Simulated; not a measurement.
# GeIr3B2, r2SCAN: a self-consistent calculation at fixed positions

Program: an electronic-structure code (development build), plane waves with its own PAW datasets. The cell is a known structure type with other elements put in, at an estimated volume. It was generated, and needn't be a real material.

## Input

Lengths are in Å, energies in eV and positions fractional. Keys for the starting density, mixing and convergence are left out.

```yaml
crystal:
  lattice:
    - [5.286442, 0.0, 0.0]
    - [-2.643221, 4.578194, 0.0]
    - [0.0, 0.0, 2.971776]
  atoms:
    - { symbol: Ge, position: [0.0, 0.0, 0.0] }
    - { symbol: Ir, position: [0.5, 0.0, 0.5] }
    - { symbol: Ir, position: [0.5, 0.5, 0.5] }
    - { symbol: Ir, position: [0.0, 0.5, 0.5] }
    - { symbol: B, position: [0.3333, 0.6667, 0.0] }
    - { symbol: B, position: [0.6666, 0.3333, 0.0] }
kpoints:
  mp_grid: { grid: [4, 4, 6], shift: [0.0, 0.0, 0.0] }
magnetization:
  spin_polarized: false
scf:
  occupations: { method: fermi_dirac }
  lower_state_search: "off"
hamiltonian:
  pseudopotentials: { kind: paw }
  xc: r2scan
basis:
  ecutwfc: 500
```

## Result

- Free energy: -40461.0654 eV per cell, -6743.5109 eV per atom (its zero depends on the PAW datasets)
- Energy extrapolated to zero smearing: -40461.0166 eV per cell
- Valence electrons: 71
- k-points at the start of the run: 28
- Spin: not polarised

Electrons near each atom are the smooth valence density's integral over a sphere (radii in Å: Ge 1.40, Ir 1.40, B 1.15). The spheres may overlap, only waves up to 11 Å⁻¹ are summed, and the values aren't ionic charges.

| Atom | Electrons |
|---|---|
| Ge 1 | 12.63 |
| Ir 2 | 16.61 |
| Ir 3 | 16.61 |
| Ir 4 | 16.61 |
| B 5 | 3.54 |
| B 6 | 3.54 |

Long-wave Fourier components of the smooth valence density, as its integral over the cell times exp(-iG·r), in electrons:

| h k l | d, Å | Re | Im |
|---|---|---|---|
| 0 1 0 | 4.578 | -3.84 | 0.00 |
| 1 0 0 | 4.578 | -3.84 | 0.00 |
| 1 -1 0 | 4.578 | -3.84 | 0.00 |
| 0 0 1 | 2.972 | -17.4 | 0.00 |
| 1 1 0 | 2.643 | 2.28 | 0.00 |
| 1 -2 0 | 2.643 | 2.28 | 0.00 |
| 2 -1 0 | 2.643 | 2.28 | 0.00 |
| 0 1 1 | 2.493 | 15.6 | 0.00 |
| 0 1 -1 | 2.493 | 15.6 | 0.00 |
| 1 0 1 | 2.493 | 15.6 | 0.00 |
| 1 0 -1 | 2.493 | 15.6 | 0.00 |
| 1 -1 1 | 2.493 | 15.6 | 0.00 |
| 1 -1 -1 | 2.493 | 15.6 | 0.00 |
| 0 2 0 | 2.289 | 28.7 | 0.00 |

This state isn't known to be the ground state.
